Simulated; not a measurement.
# BaEu2NiAs5, r2SCAN: a self-consistent calculation at fixed positions

Program: an electronic-structure code (development build), plane waves with its own PAW datasets. The cell is a known structure type with other elements put in, at an estimated volume. It was generated, and needn't be a real material.

## Input

Lengths are in Å, energies in eV and positions fractional. Keys for the starting density, mixing and convergence are left out.

```yaml
crystal:
  lattice:
    - [0.0, 6.698672, 0.0]
    - [4.349989, 0.0, 0.0]
    - [2.174994, 3.349336, -6.586255]
  atoms:
    - { symbol: Ba, position: [0.0, 0.0, 0.0] }
    - { symbol: Eu, position: [0.7027, 0.2027, 0.5946] }
    - { symbol: Eu, position: [0.2973, 0.7973, 0.4054] }
    - { symbol: Ni, position: [0.5, 0.5, 0.0] }
    - { symbol: As, position: [0.112, 0.354, 0.292] }
    - { symbol: As, position: [0.596, 0.354, 0.292] }
    - { symbol: As, position: [0.888, 0.646, 0.708] }
    - { symbol: As, position: [0.404, 0.646, 0.708] }
    - { symbol: As, position: [0.5, 0.0, 0.0] }
kpoints:
  mp_grid: { grid: [3, 4, 3], shift: [0.0, 0.5, 0.5] }
magnetization:
  spin_polarized: false
scf:
  occupations: { method: gaussian, width: 0.2526 }
hamiltonian:
  pseudopotentials: { kind: paw }
  xc: r2scan
basis:
  ecutwfc: 500
```

## Result

- Free energy: -53684.5409 eV per cell, -5964.9490 eV per atom (its zero depends on the PAW datasets)
- Energy extrapolated to zero smearing: -53684.4182 eV per cell
- Valence electrons: 137
- k-points at the start of the run: 18 (the crystal's symmetry wasn't imposed)
- Spin: not polarised

Electrons near each atom are the smooth valence density's integral over a sphere (radii in Å: Ba 1.40, Eu 1.40, Ni 1.38, As 1.40). The spheres may overlap, only waves up to 11 Å⁻¹ are summed, and the values aren't ionic charges.

| Atom | Electrons |
|---|---|
| Ba 1 | 7.37 |
| Eu 2 | 15.04 |
| Eu 3 | 15.04 |
| Ni 4 | 18.13 |
| As 5 | 14.23 |
| As 6 | 14.23 |
| As 7 | 14.23 |
| As 8 | 14.23 |
| As 9 | 14.53 |

Long-wave Fourier components of the smooth valence density, as its integral over the cell times exp(-iG·r), in electrons:

| h k l | d, Å | Re | Im |
|---|---|---|---|
| 0 0 1 | 6.586 | -0.53 | 0.00 |
| 1 0 0 | 5.971 | -32.7 | 0.00 |
| 1 0 1 | 5.971 | -32.7 | 0.00 |
| 0 1 0 | 4.131 | -20.0 | 0.00 |
| 0 1 1 | 4.131 | -20.0 | 0.00 |
| 1 0 2 | 3.672 | -1.76 | 0.00 |
| 1 0 -1 | 3.672 | -1.77 | 0.00 |
| 1 1 1 | 3.648 | -12.2 | 0.00 |
| 1 -1 0 | 3.648 | -12.1 | 0.00 |
| 2 0 1 | 3.349 | 7.05 | 0.00 |
| 0 0 2 | 3.293 | -0.47 | 0.00 |
| 1 1 0 | 3.191 | 23.5 | 0.00 |
| 1 -1 1 | 3.191 | 23.5 | 0.00 |
| 1 1 2 | 3.191 | 23.5 | 0.00 |

This state isn't known to be the ground state.
